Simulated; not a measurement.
# BaVGeH, PBEsol with spin-orbit coupling: a self-consistent calculation at fixed positions

Program: an electronic-structure code (development build), plane waves with its own PAW datasets. The cell is a known structure type with other elements put in, at an estimated volume. It was generated, and needn't be a real material.

## Input

Lengths are in Å, energies in eV and positions fractional. Keys for the starting density, mixing and convergence are left out.

```yaml
crystal:
  lattice:
    - [2.1832369, 3.78147464, 0.0]
    - [-2.1832369, 3.78147464, 0.0]
    - [0.0, 0.0, 5.24203083]
  atoms:
    - { symbol: Ba, position: [0.0, 0.0, 0.0] }
    - { symbol: V, position: [0.66667, 0.66666, 0.5395], spin: 2, spin_axis: [0.5, 0.86603, 0.0] }
    - { symbol: Ge, position: [0.33333, 0.33334, 0.4551] }
    - { symbol: H, position: [0.66667, 0.66666, 0.8703] }
kpoints:
  mp_grid: { grid: [5, 5, 4], shift: [0.0, 0.0, 0.0] }
magnetization:
  noncollinear: true
  spin_orbit: true
scf:
  occupations: { method: cold, width: 0.0233 }
hamiltonian:
  pseudopotentials: { kind: paw_fr }
  xc: pbesol
basis:
  ecutwfc: 420
```

## Result

- Free energy: -13022.5220 eV per cell, -3255.6305 eV per atom (its zero depends on the PAW datasets)
- Energy extrapolated to zero smearing: -13022.5220 eV per cell
- Valence electrons: 38
- k-points at the start of the run: 100
- Spin: spinor wavefunctions
- Total spin moment of the cell: about (1.0, 1.7, 0.0) μB

Electrons near each atom are the smooth valence density's integral over a sphere (radii in Å: Ba 1.40, V 1.40, Ge 1.40, H 0.66). The spheres may overlap, only waves up to 11 Å⁻¹ are summed, and the values aren't ionic charges. The spin moments are the program's own, under a smooth weight round each atom that overlaps its neighbours', so an atom can show some of a neighbour's spin and they needn't add up to the total.

| Atom | Electrons | Spin moment (x, y, z), μB |
|---|---|---|
| Ba 1 | 7.37 | 0.01, 0.01, 0.00 |
| V 2 | 12.08 | 0.86, 1.49, 0.00 |
| Ge 3 | 13.04 | -0.04, -0.07, 0.00 |
| H 4 | 0.68 | 0.12, 0.21, 0.00 |

Long-wave Fourier components of the smooth valence density, as its integral over the cell times exp(-iG·r), in electrons:

| h k l | d, Å | Re | Im |
|---|---|---|---|
| 0 0 1 | 5.242 | -15.1 | -0.03 |
| 0 1 0 | 3.781 | -5.79 | -0.44 |
| 1 0 0 | 3.781 | -5.79 | -0.44 |
| 1 1 0 | 3.781 | -5.79 | 0.44 |
| 0 1 1 | 3.067 | 7.45 | 1.58 |
| 0 1 -1 | 3.067 | 16.8 | 1.54 |
| 1 0 1 | 3.067 | 7.45 | 1.58 |
| 1 0 -1 | 3.067 | 16.8 | 1.54 |
| 1 1 1 | 3.067 | 16.8 | -1.54 |
| 1 1 -1 | 3.067 | 7.45 | -1.58 |
| 0 0 2 | 2.621 | 16.6 | 1.93 |
| 1 -1 0 | 2.183 | 16.0 | 0.00 |
| 1 2 0 | 2.183 | 16.0 | 0.00 |
| 2 1 0 | 2.183 | 16.0 | 0.00 |

This state isn't known to be the ground state.
